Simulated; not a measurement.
# SH, r2SCAN: a self-consistent calculation at fixed positions

Program: an electronic-structure code (development build), plane waves with its own PAW datasets. The system is an isolated atom, molecule or cluster in a periodic box.

## Input

Lengths are in Å, energies in eV and positions fractional. Keys for the starting density, mixing and convergence are left out.

```yaml
crystal:
  lattice:
    - [9.081223, 0.0, 0.0]
    - [0.0, 9.840683, 0.0]
    - [0.0, 0.0, 8.807539]
  atoms:
    - { symbol: S, position: [0.487836838, 0.435328188, 0.524386721], spin: 1.0 }
    - { symbol: H, position: [0.512163162, 0.564671812, 0.475613279] }
kpoints:
  mp_grid: { grid: [1, 1, 1], shift: [0.0, 0.0, 0.0] }
magnetization:
  spin_polarized: true
scf:
  occupations: { method: gaussian, width: 0.0217 }
hamiltonian:
  pseudopotentials: { kind: paw }
  xc: r2scan
basis:
  ecutwfc: 500
```

## Result

- Free energy: -920.3123 eV per cell, -460.1561 eV per atom (its zero depends on the PAW datasets)
- Energy extrapolated to zero smearing: -920.3123 eV per cell
- Valence electrons: 7
- k-points at the start of the run: 1
- Spin: collinear
- Total spin moment of the cell: about 1.0 μB

Electrons near each atom are the smooth valence density's integral over a sphere (radii in Å: S 1.32, H 0.66). The spheres may overlap, only waves up to 11 Å⁻¹ are summed, and the values aren't ionic charges. The spin moments are the program's own, from other spheres that don't overlap.

| Atom | Electrons | Spin moment, μB |
|---|---|---|
| S 1 | 5.15 | 0.14 |
| H 2 | 0.74 | -0.01 |

Long-wave Fourier components of the smooth valence density, as its integral over the cell times exp(-iG·r), in electrons:

| h k l | d, Å | Re | Im |
|---|---|---|---|
| 0 1 0 | 9.841 | -5.97 | -1.89 |
| 1 0 0 | 9.081 | -6.37 | -0.36 |
| 0 0 1 | 8.807 | -6.25 | 0.71 |
| 1 1 0 | 6.674 | 5.30 | 2.01 |
| 1 -1 0 | 6.674 | 5.58 | -1.38 |
| 0 1 1 | 6.563 | 5.64 | 1.05 |
| 0 1 -1 | 6.563 | 5.03 | 2.28 |
| 1 0 1 | 6.322 | 5.86 | -0.33 |
| 1 0 -1 | 6.322 | 5.53 | 0.93 |
| 1 1 1 | 5.319 | -5.17 | -1.26 |
| 1 1 -1 | 5.319 | -4.33 | -2.26 |
| 1 -1 1 | 5.319 | -4.86 | 1.82 |
| 1 -1 -1 | 5.319 | -5.12 | 0.65 |
| 0 2 0 | 4.920 | 3.60 | 2.66 |

This state isn't known to be the ground state.
